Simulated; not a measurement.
# CsP3Zn4, PBE: a self-consistent calculation at fixed positions

Program: an electronic-structure code (development build), plane waves with its own PAW datasets. The cell is strained, with displaced atoms. It was generated, and needn't be a real material.

## Input

Lengths are in Å, energies in eV and positions fractional. Keys for the starting density, mixing and convergence are left out.

```yaml
crystal:
  lattice:
    - [4.031681, 0.019051, 0.063433]
    - [0.019051, 3.869572, -0.040306]
    - [0.160435, -0.101943, 10.041575]
  atoms:
    - { symbol: Cs, position: [0.996572, 0.977359, 0.489449] }
    - { symbol: P, position: [0.521311, 0.511269, 0.276888] }
    - { symbol: P, position: [0.538144, 0.526092, 0.711857] }
    - { symbol: P, position: [0.989405, 0.015324, 0.992029] }
    - { symbol: Zn, position: [0.028643, 0.451929, 0.154391] }
    - { symbol: Zn, position: [0.495252, 0.014215, 0.158443] }
    - { symbol: Zn, position: [0.001237, 0.44932, 0.870443] }
    - { symbol: Zn, position: [0.528032, 0.995339, 0.841647] }
kpoints:
  mp_grid: { grid: [5, 5, 2], shift: [0.0, 0.5, 0.0] }
magnetization:
  spin_polarized: false
scf:
  occupations: { method: fermi_dirac }
  lower_state_search: "off"
hamiltonian:
  pseudopotentials: { kind: paw }
  xc: pbe
basis:
  ecutwfc: 420
```

## Result

- Free energy: -21215.1824 eV per cell, -2651.8978 eV per atom (its zero depends on the PAW datasets)
- Energy extrapolated to zero smearing: -21215.1795 eV per cell
- Valence electrons: 72
- k-points at the start of the run: 26
- Spin: not polarised

Electrons near each atom are the smooth valence density's integral over a sphere (radii in Å: Cs 1.40, P 1.39, Zn 1.40). The spheres may overlap, only waves up to 11 Å⁻¹ are summed, and the values aren't ionic charges.

| Atom | Electrons |
|---|---|
| Cs 1 | 6.71 |
| P 2 | 4.76 |
| P 3 | 4.62 |
| P 4 | 4.97 |
| Zn 5 | 11.55 |
| Zn 6 | 11.59 |
| Zn 7 | 11.62 |
| Zn 8 | 11.57 |

Long-wave Fourier components of the smooth valence density, as its integral over the cell times exp(-iG·r), in electrons:

| h k l | d, Å | Re | Im |
|---|---|---|---|
| 0 0 1 | 10.036 | 21.7 | -1.45 |
| 0 0 2 | 5.018 | -10.0 | 1.33 |
| 1 0 0 | 4.030 | 1.74 | 1.01 |
| 0 1 0 | 3.869 | 2.43 | -5.36 |
| 1 0 1 | 3.782 | -2.27 | -1.10 |
| 1 0 -1 | 3.699 | 4.17 | 0.35 |
| 0 1 -1 | 3.635 | -0.19 | -5.67 |
| 0 1 1 | 3.585 | -2.70 | -3.96 |
| 0 0 3 | 3.345 | -31.8 | 3.56 |
| 1 0 2 | 3.192 | 9.71 | 1.26 |
| 0 1 -2 | 3.095 | 5.61 | 0.71 |
| 1 0 -2 | 3.094 | 14.8 | -2.04 |
| 0 1 2 | 3.034 | 4.12 | 1.45 |
| 1 1 0 | 2.805 | -24.7 | -2.41 |

This state isn't known to be the ground state.
